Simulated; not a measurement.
# Br3NLi6, PBE: a self-consistent calculation at fixed positions

Program: an electronic-structure code (development build), plane waves with its own PAW datasets. The cell is strained, with displaced atoms. It was generated, and needn't be a real material.

## Input

Lengths are in Å, energies in eV and positions fractional. Keys for the starting density, mixing and convergence are left out.

```yaml
crystal:
  lattice:
    - [-0.03964, 4.498983, 4.534387]
    - [4.481273, -0.078012, 4.57276]
    - [4.456612, 4.512694, -0.053351]
  atoms:
    - { symbol: Br, position: [0.99215, 0.008102, 0.013918] }
    - { symbol: Br, position: [0.782582, 0.746933, 0.718572] }
    - { symbol: Br, position: [0.262416, 0.248334, 0.234849] }
    - { symbol: "N", position: [0.509093, 0.497114, 0.511298] }
    - { symbol: Li, position: [0.301583, 0.692831, 0.324403] }
    - { symbol: Li, position: [0.282768, 0.678496, 0.704688] }
    - { symbol: Li, position: [0.692056, 0.300074, 0.687885] }
    - { symbol: Li, position: [0.712454, 0.317243, 0.310578] }
    - { symbol: Li, position: [0.310115, 0.318291, 0.676807] }
    - { symbol: Li, position: [0.662896, 0.687446, 0.32296] }
kpoints:
  mp_grid: { grid: [4, 4, 4], shift: [0.5, 0.0, 0.0] }
magnetization:
  spin_polarized: false
scf:
  occupations: { method: fermi_dirac, width: 0.0242 }
  lower_state_search: "off"
hamiltonian:
  pseudopotentials: { kind: paw }
  xc: pbe
basis:
  ecutwfc: 420
```

## Result

- Free energy: -9970.2990 eV per cell, -997.0299 eV per atom (its zero depends on the PAW datasets)
- Energy extrapolated to zero smearing: -9970.2990 eV per cell
- Valence electrons: 44
- k-points at the start of the run: 32
- Spin: not polarised

Electrons near each atom are the smooth valence density's integral over a sphere (radii in Å: Br 1.40, N 1.02, Li 1.40). The spheres may overlap, only waves up to 11 Å⁻¹ are summed, and the values aren't ionic charges.

| Atom | Electrons |
|---|---|
| Br 1 | 6.10 |
| Br 2 | 6.05 |
| Br 3 | 6.05 |
| N 4 | 5.18 |
| Li 5 | 3.23 |
| Li 6 | 3.46 |
| Li 7 | 3.65 |
| Li 8 | 3.46 |
| Li 9 | 3.36 |
| Li 10 | 3.87 |

Long-wave Fourier components of the smooth valence density, as its integral over the cell times exp(-iG·r), in electrons:

| h k l | d, Å | Re | Im |
|---|---|---|---|
| 0 1 0 | 5.293 | -5.08 | -0.41 |
| 0 0 1 | 5.255 | -5.74 | -0.05 |
| 1 0 0 | 5.235 | -3.63 | 0.23 |
| 1 1 1 | 5.174 | -6.00 | -0.01 |
| 1 1 0 | 4.580 | 5.96 | 1.17 |
| 1 0 1 | 4.544 | 5.55 | -0.55 |
| 0 1 1 | 4.488 | 5.69 | -2.52 |
| 0 1 -1 | 3.259 | 12.7 | -0.30 |
| 1 -1 0 | 3.216 | 11.6 | -0.61 |
| 1 0 -1 | 3.211 | 11.8 | -1.52 |
| 1 2 1 | 3.200 | 12.9 | -0.62 |
| 2 1 1 | 3.193 | 12.1 | -2.03 |
| 1 1 2 | 3.171 | 12.3 | 0.27 |
| 1 2 0 | 2.771 | -1.26 | -0.02 |

This state isn't known to be the ground state.
